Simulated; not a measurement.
# Tm8Si8Al4, PBE: a self-consistent calculation at fixed positions

Program: an electronic-structure code (development build), plane waves with its own PAW datasets. The cell is a slab in vacuum. It was generated, and needn't be a real material.

## Input

Lengths are in Å, energies in eV and positions fractional. Keys for the starting density, mixing and convergence are left out.

```yaml
crystal:
  lattice:
    - [4.067596, 0.0, 0.0]
    - [-2.11969, -5.160187, 0.0]
    - [0.0, 0.0, 26.921031]
  atoms:
    - { symbol: Tm, position: [0.14168, 0.790629, 0.039862] }
    - { symbol: Tm, position: [0.834502, 0.187975, 0.215563] }
    - { symbol: Tm, position: [0.503434, 0.591366, 0.397877] }
    - { symbol: Tm, position: [0.232572, 0.997791, 0.573355] }
    - { symbol: Tm, position: [0.532378, 0.607233, 0.145733] }
    - { symbol: Tm, position: [0.243329, 0.004841, 0.321592] }
    - { symbol: Tm, position: [0.906679, 0.38499, 0.500968] }
    - { symbol: Tm, position: [0.622646, 0.799541, 0.683152] }
    - { symbol: Si, position: [0.431543, 0.371792, 0.034508] }
    - { symbol: Si, position: [0.136242, 0.767835, 0.215608] }
    - { symbol: Si, position: [0.794628, 0.177635, 0.397031] }
    - { symbol: Si, position: [0.493637, 0.570414, 0.574164] }
    - { symbol: Si, position: [0.210818, 0.019533, 0.140144] }
    - { symbol: Si, position: [0.961708, 0.437202, 0.321767] }
    - { symbol: Si, position: [0.632631, 0.818954, 0.502041] }
    - { symbol: Si, position: [0.319772, 0.201774, 0.681892] }
    - { symbol: Al, position: [0.861006, 0.193856, 0.09097] }
    - { symbol: Al, position: [0.537173, 0.605509, 0.271591] }
    - { symbol: Al, position: [0.216194, 0.990202, 0.449902] }
    - { symbol: Al, position: [0.899105, 0.391749, 0.629595] }
kpoints:
  mp_grid: { grid: [5, 4, 1], shift: [0.0, 0.0, 0.0] }
magnetization:
  spin_polarized: false
scf:
  occupations: { method: fermi_dirac }
  lower_state_search: "off"
hamiltonian:
  pseudopotentials: { kind: paw }
  xc: pbe
basis:
  ecutwfc: 420
```

## Result

- Free energy: -110535.7636 eV per cell, -5526.7882 eV per atom (its zero depends on the PAW datasets)
- Energy extrapolated to zero smearing: -110534.2148 eV per cell
- Valence electrons: 228
- k-points at the start of the run: 11
- Spin: not polarised

Electrons near each atom are the smooth valence density's integral over a sphere (radii in Å: Tm 1.40, Si 1.40, Al 1.40). The spheres may overlap, only waves up to 11 Å⁻¹ are summed, and the values aren't ionic charges.

| Atom | Electrons |
|---|---|
| Tm 1 | 20.84 |
| Tm 2 | 20.90 |
| Tm 3 | 20.92 |
| Tm 4 | 20.92 |
| Tm 5 | 20.93 |
| Tm 6 | 20.91 |
| Tm 7 | 20.92 |
| Tm 8 | 20.82 |
| Si 9 | 3.13 |
| Si 10 | 3.46 |
| Si 11 | 3.42 |
| Si 12 | 3.45 |
| Si 13 | 3.49 |
| Si 14 | 3.45 |
| Si 15 | 3.52 |
| Si 16 | 3.18 |
| Al 17 | 2.12 |
| Al 18 | 2.11 |
| Al 19 | 2.12 |
| Al 20 | 2.04 |

Long-wave Fourier components of the smooth valence density, as its integral over the cell times exp(-iG·r), in electrons:

| h k l | d, Å | Re | Im |
|---|---|---|---|
| 0 0 1 | 26.921 | -49.4 | -60.7 |
| 0 0 2 | 13.460 | 9.06 | -46.8 |
| 0 0 3 | 8.974 | 8.92 | -7.90 |
| 0 0 4 | 6.730 | -4.30 | -0.92 |
| 0 0 5 | 5.384 | 0.19 | 6.85 |
| 0 1 0 | 5.160 | 10.0 | 25.3 |
| 0 1 1 | 5.068 | -14.9 | 25.0 |
| 0 1 -1 | 5.068 | 9.08 | 7.54 |
| 0 1 2 | 4.818 | -3.85 | -3.78 |
| 0 1 -2 | 4.818 | -37.1 | 18.1 |
| 0 0 6 | 4.487 | 30.1 | -47.5 |
| 0 1 3 | 4.473 | 72.6 | 73.5 |
| 0 1 -3 | 4.473 | -3.66 | 0.04 |
| 0 1 4 | 4.095 | 6.31 | -63.2 |

This state isn't known to be the ground state.
